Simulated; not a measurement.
# O4Na2Tl2, r2SCAN with spin-orbit coupling: a self-consistent calculation at fixed positions

Program: an electronic-structure code (development build), plane waves with its own PAW datasets. The cell is strained, with displaced atoms. It was generated, and needn't be a real material.

## Input

Lengths are in Å, energies in eV and positions fractional. Keys for the starting density, mixing and convergence are left out.

```yaml
crystal:
  lattice:
    - [4.880627, 2.748563, -0.24072]
    - [-1.678967, 2.838789, 0.012807]
    - [-0.182073, -1.973367, 5.520129]
  atoms:
    - { symbol: O, position: [0.138746, 0.349012, 0.770275] }
    - { symbol: O, position: [0.625491, 0.898088, 0.760978] }
    - { symbol: O, position: [0.355642, 0.099964, 0.234413] }
    - { symbol: O, position: [0.82587, 0.582568, 0.20914] }
    - { symbol: Na, position: [0.240257, 0.804938, 0.518947] }
    - { symbol: Na, position: [0.738064, 0.272182, 0.51058] }
    - { symbol: Tl, position: [0.014653, 0.032933, 0.001161] }
    - { symbol: Tl, position: [0.465941, 0.526285, 0.002284] }
kpoints:
  mp_grid: { grid: [4, 6, 4], shift: [0.5, 0.0, 0.5] }
magnetization:
  noncollinear: true
  spin_orbit: true
scf:
  occupations: { method: fermi_dirac, width: 0.0362 }
hamiltonian:
  pseudopotentials: { kind: paw_fr }
  xc: r2scan
basis:
  ecutwfc: 500
```

## Result

- Free energy: -28100.3847 eV per cell, -3512.5481 eV per atom (its zero depends on the PAW datasets)
- Energy extrapolated to zero smearing: -28100.3847 eV per cell
- Valence electrons: 68
- k-points at the start of the run: 48
- Spin: spinor wavefunctions, with every site's spin moment under 0.01 μB

Electrons near each atom are the smooth valence density's integral over a sphere (radii in Å: O 0.95, Na 1.40, Tl 1.40). The spheres may overlap, only waves up to 11 Å⁻¹ are summed, and the values aren't ionic charges.

| Atom | Electrons |
|---|---|
| O 1 | 5.76 |
| O 2 | 5.62 |
| O 3 | 5.71 |
| O 4 | 5.65 |
| Na 5 | 8.53 |
| Na 6 | 8.47 |
| Tl 7 | 11.49 |
| Tl 8 | 11.63 |

Long-wave Fourier components of the smooth valence density, as the integral over the cell of the density times exp(-iG·r), in electrons:

| h k l | d, Å | Re | Im |
|---|---|---|---|
| 0 0 1 | 5.471 | 7.88 | 1.44 |
| 1 0 0 | 5.431 | -1.20 | -2.78 |
| 1 0 -1 | 4.443 | -0.24 | -2.91 |
| 1 0 1 | 3.451 | 1.65 | -1.41 |
| 0 1 0 | 3.163 | 2.08 | -2.06 |
| 0 1 -1 | 3.152 | -2.33 | -1.35 |
| 1 -1 0 | 2.846 | 0.65 | -1.03 |
| 1 1 -1 | 2.791 | 1.20 | -0.12 |
| 0 0 2 | 2.736 | 8.89 | -3.89 |
| 1 0 -2 | 2.730 | 0.31 | -1.53 |
| 2 0 0 | 2.716 | -5.16 | -1.14 |
| 2 0 -1 | 2.715 | 7.50 | 2.29 |
| 1 -1 1 | 2.665 | 7.87 | 5.27 |
| 1 1 0 | 2.632 | 8.42 | -6.70 |

This state isn't known to be the ground state.
